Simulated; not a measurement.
# CdMgC2O6, PBE: a self-consistent calculation at fixed positions

Program: an electronic-structure code (development build), plane waves with its own PAW datasets. The cell matches entry 9000106 of the Crystallography Open Database, at 1.042 times its volume per atom.

## Input

Lengths are in Å, energies in eV and positions fractional. Keys for the starting density, mixing and convergence are left out.

```yaml
crystal:
  lattice:
    - [2.421601, 4.194333, 0.0]
    - [-2.421601, 4.194333, 0.0]
    - [0.0, -2.796222, 5.285924]
  atoms:
    - { symbol: Cd, position: [0.0, 0.0, 0.0] }
    - { symbol: Mg, position: [0.5, 0.5, 0.5] }
    - { symbol: C, position: [0.2435, 0.2435, 0.7305] }
    - { symbol: C, position: [0.7565, 0.7565, 0.2695] }
    - { symbol: O, position: [0.7618, 0.7662, 0.8367] }
    - { symbol: O, position: [0.3087, 0.7618, 0.8367] }
    - { symbol: O, position: [0.7662, 0.3087, 0.8367] }
    - { symbol: O, position: [0.2382, 0.2338, 0.1633] }
    - { symbol: O, position: [0.6913, 0.2382, 0.1633] }
    - { symbol: O, position: [0.2338, 0.6913, 0.1633] }
kpoints:
  mp_grid: { grid: [5, 5, 4], shift: [0.5, 0.5, 0.5] }
magnetization:
  spin_polarized: false
scf:
  occupations: { method: fermi_dirac }
  lower_state_search: "off"
hamiltonian:
  pseudopotentials: { kind: paw }
  xc: pbe
basis:
  ecutwfc: 420
```

## Result

- Free energy: -14048.5979 eV per cell, -1404.8598 eV per atom (its zero depends on the PAW datasets)
- Energy extrapolated to zero smearing: -14048.5135 eV per cell
- Valence electrons: 74
- k-points at the start of the run: 50
- Spin: not polarised

Electrons near each atom are the smooth valence density's integral over a sphere (radii in Å: Cd 1.40, Mg 1.40, C 1.06, O 0.95). The spheres may overlap, only waves up to 11 Å⁻¹ are summed, and the values aren't ionic charges.

| Atom | Electrons |
|---|---|
| Cd 1 | 22.37 |
| Mg 2 | 9.08 |
| C 3 | 2.79 |
| C 4 | 2.79 |
| O 5 | 5.64 |
| O 6 | 5.64 |
| O 7 | 5.64 |
| O 8 | 5.64 |
| O 9 | 5.64 |
| O 10 | 5.64 |

Long-wave Fourier components of the smooth valence density, as its integral over the cell times exp(-iG·r), in electrons:

| h k l | d, Å | Re | Im |
|---|---|---|---|
| 0 0 1 | 5.286 | 24.8 | 0.00 |
| 1 1 -1 | 4.055 | 5.96 | 0.00 |
| 0 1 0 | 4.055 | 5.96 | 0.00 |
| 1 0 0 | 4.055 | 5.96 | 0.00 |
| 0 1 -1 | 3.708 | 25.5 | 0.00 |
| 1 0 -1 | 3.708 | 25.5 | 0.00 |
| 1 1 0 | 3.708 | 25.5 | 0.00 |
| 1 1 -2 | 2.881 | 14.8 | 0.00 |
| 0 1 1 | 2.881 | 14.8 | 0.00 |
| 1 0 1 | 2.881 | 14.8 | 0.00 |
| 0 0 2 | 2.643 | 4.10 | 0.00 |
| 0 1 -2 | 2.530 | 13.6 | 0.00 |
| 1 0 -2 | 2.530 | 13.6 | 0.00 |
| 1 1 1 | 2.530 | 13.6 | 0.00 |

This state isn't known to be the ground state.
